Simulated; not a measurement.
# NbF6Rb2, a composed functional: a self-consistent calculation at fixed positions

Program: an electronic-structure code (development build), plane waves with its own PAW datasets. The cell is disordered. It was generated, and needn't be a real material.

## Input

Lengths are in Å, energies in eV and positions fractional. Keys for the starting density, mixing and convergence are left out.

```yaml
crystal:
  lattice:
    - [5.617091, -1.014117, 0.964917]
    - [-0.526089, 5.054747, -0.335306]
    - [-0.352847, 0.529317, 5.885317]
  atoms:
    - { symbol: Nb, position: [0.531994, 0.33973, 0.07158] }
    - { symbol: F, position: [0.39154, 0.722609, 0.934353] }
    - { symbol: F, position: [0.405676, 0.034281, 0.780909] }
    - { symbol: F, position: [0.911037, 0.686181, 0.012507] }
    - { symbol: F, position: [0.500203, 0.205745, 0.47981] }
    - { symbol: F, position: [0.380137, 0.838194, 0.203475] }
    - { symbol: F, position: [0.180896, 0.925175, 0.037676] }
    - { symbol: Rb, position: [0.674842, 0.76317, 0.52956] }
    - { symbol: Rb, position: [0.097734, 0.387885, 0.48366] }
kpoints:
  mp_grid: { grid: [3, 4, 3], shift: [0.5, 0.0, 0.0] }
magnetization:
  spin_polarized: false
scf:
  occupations: { method: fermi_dirac }
  lower_state_search: "off"
hamiltonian:
  pseudopotentials: { kind: paw }
  xc: { exchange: r2scan, correlation: pbe }
basis:
  ecutwfc: 500
```

## Result

- Free energy: -15965.6600 eV per cell, -1773.9622 eV per atom (its zero depends on the PAW datasets)
- Energy extrapolated to zero smearing: -15965.5716 eV per cell
- Valence electrons: 73
- k-points at the start of the run: 19
- Spin: not polarised

Electrons near each atom are the smooth valence density's integral over a sphere (radii in Å: Nb 1.40, F 0.96, Rb 1.40). The spheres may overlap, only waves up to 11 Å⁻¹ are summed, and the values aren't ionic charges.

| Atom | Electrons |
|---|---|
| Nb 1 | 10.68 |
| F 2 | 6.72 |
| F 3 | 6.71 |
| F 4 | 6.66 |
| F 5 | 6.70 |
| F 6 | 6.74 |
| F 7 | 6.72 |
| Rb 8 | 7.51 |
| Rb 9 | 7.47 |

Long-wave Fourier components of the smooth valence density, as its integral over the cell times exp(-iG·r), in electrons:

| h k l | d, Å | Re | Im |
|---|---|---|---|
| 0 0 1 | 5.884 | 11.3 | -4.03 |
| 1 0 0 | 5.518 | -21.3 | -10.7 |
| 0 1 0 | 4.873 | 4.15 | 7.27 |
| 1 -1 0 | 4.326 | -7.64 | -15.5 |
| 1 0 1 | 4.254 | -3.23 | -7.97 |
| 0 1 1 | 3.866 | 1.74 | 16.2 |
| 1 0 -1 | 3.829 | -1.18 | -7.37 |
| 0 1 -1 | 3.650 | 1.88 | 9.33 |
| 1 -1 1 | 3.537 | -5.13 | -15.2 |
| 1 -1 -1 | 3.436 | -0.92 | -15.1 |
| 1 1 0 | 3.220 | -5.55 | -3.03 |
| 1 1 1 | 2.951 | 16.8 | -11.4 |
| 0 0 2 | 2.942 | 21.3 | -4.37 |
| 2 -1 0 | 2.768 | 7.68 | 16.0 |

This state isn't known to be the ground state.
